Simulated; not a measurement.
# CeP2Ni2, PBE: a self-consistent calculation at fixed positions

Program: an electronic-structure code (development build), plane waves with its own PAW datasets. The cell is a known structure type with other elements put in, then strained and with its atoms displaced. It was generated, and needn't be a real material.

## Input

Lengths are in Å, energies in eV and positions fractional. Keys for the starting density, mixing and convergence are left out.

```yaml
crystal:
  lattice:
    - [-0.014526, 3.966568, -0.095934]
    - [3.892945, -0.014526, -0.137872]
    - [2.106906, 2.092708, -4.994079]
  atoms:
    - { symbol: Ce, position: [0.027718, 0.007978, 0.991429] }
    - { symbol: P, position: [0.380737, 0.38051, 0.237554] }
    - { symbol: P, position: [0.629006, 0.62325, 0.739795] }
    - { symbol: Ni, position: [0.76262, 0.252609, 0.489913] }
    - { symbol: Ni, position: [0.261508, 0.737993, 0.505776] }
kpoints:
  mp_grid: { grid: [5, 5, 4], shift: [0.5, 0.0, 0.0] }
magnetization:
  spin_polarized: false
scf:
  occupations: { method: fermi_dirac }
  lower_state_search: "off"
hamiltonian:
  pseudopotentials: { kind: paw }
  xc: pbe
basis:
  ecutwfc: 420
```

## Result

- Free energy: -19771.3716 eV per cell, -3954.2743 eV per atom (its zero depends on the PAW datasets)
- Energy extrapolated to zero smearing: -19771.2835 eV per cell
- Valence electrons: 58
- k-points at the start of the run: 51
- Spin: not polarised

Electrons near each atom are the smooth valence density's integral over a sphere (radii in Å: Ce 1.40, P 1.39, Ni 1.38). The spheres may overlap, only waves up to 11 Å⁻¹ are summed, and the values aren't ionic charges.

| Atom | Electrons |
|---|---|
| Ce 1 | 9.44 |
| P 2 | 4.89 |
| P 3 | 4.98 |
| Ni 4 | 18.02 |
| Ni 5 | 18.00 |

Long-wave Fourier components of the smooth valence density, as the integral over the cell of the density times exp(-iG·r), in electrons:

| h k l | d, Å | Re | Im |
|---|---|---|---|
| 0 0 1 | 4.864 | -23.9 | 0.01 |
| 1 0 1 | 3.734 | 3.95 | -1.01 |
| 0 1 1 | 3.699 | 2.55 | -0.20 |
| 1 0 0 | 3.610 | 2.51 | -0.96 |
| 0 1 0 | 3.525 | 1.03 | -0.30 |
| 1 -1 0 | 2.788 | -19.3 | 2.23 |
| 1 1 1 | 2.761 | -19.5 | 0.29 |
| 0 1 2 | 2.580 | 6.44 | 0.50 |
| 1 0 2 | 2.571 | 2.59 | 0.08 |
| 1 1 2 | 2.492 | 27.6 | -0.85 |
| 1 0 -1 | 2.452 | 2.94 | -0.69 |
| 1 -1 -1 | 2.436 | 26.9 | -3.40 |
| 0 0 2 | 2.432 | 24.9 | 0.65 |
| 0 1 -1 | 2.408 | 6.34 | -0.36 |

This state isn't known to be the ground state. Spin polarisation was switched off, and a magnetic state may lie much lower.
